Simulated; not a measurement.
# Y2As2Cd2O2, PBE: a self-consistent calculation at fixed positions

Program: an electronic-structure code (development build), plane waves with its own PAW datasets. The cell is a known structure type with other elements put in, then strained and with its atoms displaced. It was generated, and needn't be a real material.

## Input

Lengths are in Å, energies in eV and positions fractional. Keys for the starting density, mixing and convergence are left out.

```yaml
crystal:
  lattice:
    - [4.06277, 0.026122, -0.022721]
    - [0.026122, 4.138825, 0.037255]
    - [-0.049726, 0.081535, 9.057097]
  atoms:
    - { symbol: "Y", position: [0.237464, 0.210198, 0.130841] }
    - { symbol: "Y", position: [0.759705, 0.754047, 0.867488] }
    - { symbol: As, position: [0.264012, 0.242778, 0.693748] }
    - { symbol: As, position: [0.763688, 0.749166, 0.291051] }
    - { symbol: Cd, position: [0.759036, 0.262742, 0.500112] }
    - { symbol: Cd, position: [0.245121, 0.758777, 0.498115] }
    - { symbol: O, position: [0.736347, 0.229309, 0.995382] }
    - { symbol: O, position: [0.256211, 0.750899, 0.994964] }
kpoints:
  mp_grid: { grid: [5, 4, 2], shift: [0.0, 0.5, 0.5] }
magnetization:
  spin_polarized: false
scf:
  occupations: { method: gaussian, width: 0.1822 }
  lower_state_search: "off"
hamiltonian:
  pseudopotentials: { kind: paw }
  xc: pbe
basis:
  ecutwfc: 420
```

## Result

- Free energy: -35061.6463 eV per cell, -4382.7058 eV per atom (its zero depends on the PAW datasets)
- Energy extrapolated to zero smearing: -35061.6463 eV per cell
- Valence electrons: 104
- k-points at the start of the run: 20
- Spin: not polarised

Electrons near each atom are the smooth valence density's integral over a sphere (radii in Å: Y 1.40, As 1.40, Cd 1.40, O 0.95). The spheres may overlap, only waves up to 11 Å⁻¹ are summed, and the values aren't ionic charges.

| Atom | Electrons |
|---|---|
| Y 1 | 8.78 |
| Y 2 | 8.80 |
| As 3 | 14.13 |
| As 4 | 14.09 |
| Cd 5 | 18.89 |
| Cd 6 | 18.89 |
| O 7 | 5.65 |
| O 8 | 5.65 |

Long-wave Fourier components of the smooth valence density, as its integral over the cell times exp(-iG·r), in electrons:

| h k l | d, Å | Re | Im |
|---|---|---|---|
| 0 0 1 | 9.056 | -21.4 | -0.21 |
| 0 0 2 | 4.528 | 22.4 | -0.91 |
| 0 1 0 | 4.138 | 2.75 | 0.30 |
| 1 0 0 | 4.062 | 1.67 | -0.03 |
| 0 1 1 | 3.790 | 14.9 | 0.63 |
| 0 1 -1 | 3.738 | -10.6 | 1.65 |
| 1 0 -1 | 3.722 | -13.4 | 3.01 |
| 1 0 1 | 3.691 | 10.9 | -1.02 |
| 0 1 2 | 3.083 | -22.9 | -2.67 |
| 1 0 -2 | 3.041 | 22.3 | -2.14 |
| 0 1 -2 | 3.027 | 22.2 | 0.26 |
| 0 0 3 | 3.018 | -10.2 | 2.59 |
| 1 0 2 | 3.007 | -21.1 | -0.35 |
| 1 1 0 | 2.918 | 5.65 | -1.35 |

This state isn't known to be the ground state.
